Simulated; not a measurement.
# Mo2S4, r2SCAN with spin-orbit coupling: a self-consistent calculation at fixed positions

Program: an electronic-structure code (development build), plane waves with its own PAW datasets. The cell matches entry 9007660 of the Crystallography Open Database, at 1.032 times its volume per atom.

## Input

Lengths are in Å, energies in eV and positions fractional. Keys for the starting density, mixing and convergence are left out.

```yaml
crystal:
  lattice:
    - [3.194028, 0.0, 0.0]
    - [-1.597014, 2.766113, 0.0]
    - [0.0, 0.0, 12.423464]
  atoms:
    - { symbol: Mo, position: [0.33333, 0.66667, 0.25], spin: 2, spin_axis: [0.0, 0.0, 1.0] }
    - { symbol: Mo, position: [0.66666, 0.33333, 0.75], spin: 2, spin_axis: [0.0, 0.0, 1.0] }
    - { symbol: S, position: [0.33333, 0.66667, 0.6275] }
    - { symbol: S, position: [0.66666, 0.33333, 0.1275] }
    - { symbol: S, position: [0.33333, 0.66667, 0.8725] }
    - { symbol: S, position: [0.66667, 0.33334, 0.3725] }
kpoints:
  mp_grid: { grid: [6, 6, 2], shift: [0.0, 0.0, 0.5] }
magnetization:
  noncollinear: true
  spin_orbit: true
scf:
  occupations: { method: methfessel_paxton, width: 0.0531 }
hamiltonian:
  pseudopotentials: { kind: paw_fr }
  xc: r2scan
basis:
  ecutwfc: 500
```

## Result

- Free energy: -13551.6200 eV per cell, -2258.6033 eV per atom (its zero depends on the PAW datasets)
- Energy extrapolated to zero smearing: -13551.6200 eV per cell
- Valence electrons: 52
- k-points at the start of the run: 7
- Spin: spinor wavefunctions, with every site's spin moment under 0.01 μB

Electrons near each atom are the smooth valence density's integral over a sphere (radii in Å: Mo 1.40, S 1.32). The spheres may overlap, only waves up to 11 Å⁻¹ are summed, and the values aren't ionic charges.

| Atom | Electrons |
|---|---|
| Mo 1 | 12.96 |
| Mo 2 | 12.96 |
| S 3 | 5.52 |
| S 4 | 5.52 |
| S 5 | 5.52 |
| S 6 | 5.52 |

Long-wave Fourier components of the smooth valence density, as its integral over the cell times exp(-iG·r), in electrons:

| h k l | d, Å | Re | Im |
|---|---|---|---|
| 0 0 2 | 6.212 | -24.4 | 0.00 |
| 0 0 4 | 3.106 | 5.01 | 0.00 |
| 0 1 0 | 2.766 | -11.6 | 0.00 |
| 1 0 0 | 2.766 | -11.6 | 0.00 |
| 1 -1 0 | 2.766 | -11.6 | 0.00 |
| 0 1 1 | 2.700 | 6.47 | 0.00 |
| 0 1 -1 | 2.700 | -6.47 | 0.00 |
| 1 0 1 | 2.700 | -6.47 | 0.00 |
| 1 0 -1 | 2.700 | 6.47 | 0.00 |
| 1 -1 1 | 2.700 | 6.47 | 0.00 |
| 1 -1 -1 | 2.700 | -6.47 | 0.00 |
| 0 1 2 | 2.527 | 6.37 | 0.00 |
| 0 1 -2 | 2.527 | 6.37 | 0.00 |
| 1 0 2 | 2.527 | 6.37 | 0.00 |

This state isn't known to be the ground state.
